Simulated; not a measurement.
# FBr, a composed functional: a self-consistent calculation at fixed positions

Program: an electronic-structure code (development build), plane waves with its own PAW datasets. The system is an isolated atom, molecule or cluster in a periodic box.

## Input

Lengths are in Å, energies in eV and positions fractional. Keys for the starting density, mixing and convergence are left out.

```yaml
crystal:
  lattice:
    - [11.17091, 0.0, 0.0]
    - [0.0, 11.17091, 0.0]
    - [0.0, 0.0, 11.17091]
  atoms:
    - { symbol: F, position: [0.5, 0.5, 0.428543231], spin: 2.0 }
    - { symbol: Br, position: [0.5, 0.5, 0.571456769] }
kpoints:
  mp_grid: { grid: [1, 1, 1], shift: [0.0, 0.0, 0.0] }
magnetization:
  spin_polarized: true
scf:
  occupations: { method: gaussian, width: 0.0263 }
hamiltonian:
  pseudopotentials: { kind: paw }
  xc: { exchange: r2scan, correlation: pbesol }
basis:
  ecutwfc: 500
```

## Result

- Free energy: -3607.4972 eV per cell, -1803.7486 eV per atom (its zero depends on the PAW datasets)
- Energy extrapolated to zero smearing: -3607.4972 eV per cell
- Valence electrons: 14
- k-points at the start of the run: 1
- Spin: collinear, with every site's spin moment under 0.01 μB

Electrons near each atom are the smooth valence density's integral over a sphere (radii in Å: F 0.96, Br 1.40). The spheres may overlap, only waves up to 11 Å⁻¹ are summed, and the values aren't ionic charges.

| Atom | Electrons |
|---|---|
| F 1 | 6.87 |
| Br 2 | 7.02 |

Long-wave Fourier components of the smooth valence density, as its integral over the cell times exp(-iG·r), in electrons:

| h k l | d, Å | Re | Im |
|---|---|---|---|
| 0 0 1 | 11.171 | -12.1 | -0.18 |
| 0 1 0 | 11.171 | -13.4 | 0.00 |
| 1 0 0 | 11.171 | -13.4 | 0.00 |
| 0 1 1 | 7.899 | 11.6 | 0.32 |
| 0 1 -1 | 7.899 | 11.6 | -0.32 |
| 1 0 1 | 7.899 | 11.6 | 0.32 |
| 1 0 -1 | 7.899 | 11.6 | -0.32 |
| 1 1 0 | 7.899 | 12.8 | 0.00 |
| 1 -1 0 | 7.899 | 12.8 | 0.00 |
| 1 1 1 | 6.449 | -11.1 | -0.44 |
| 1 1 -1 | 6.449 | -11.1 | 0.44 |
| 1 -1 1 | 6.449 | -11.1 | -0.44 |
| 1 -1 -1 | 6.449 | -11.1 | 0.44 |
| 0 0 2 | 5.585 | 7.38 | 0.80 |

This state isn't known to be the ground state.
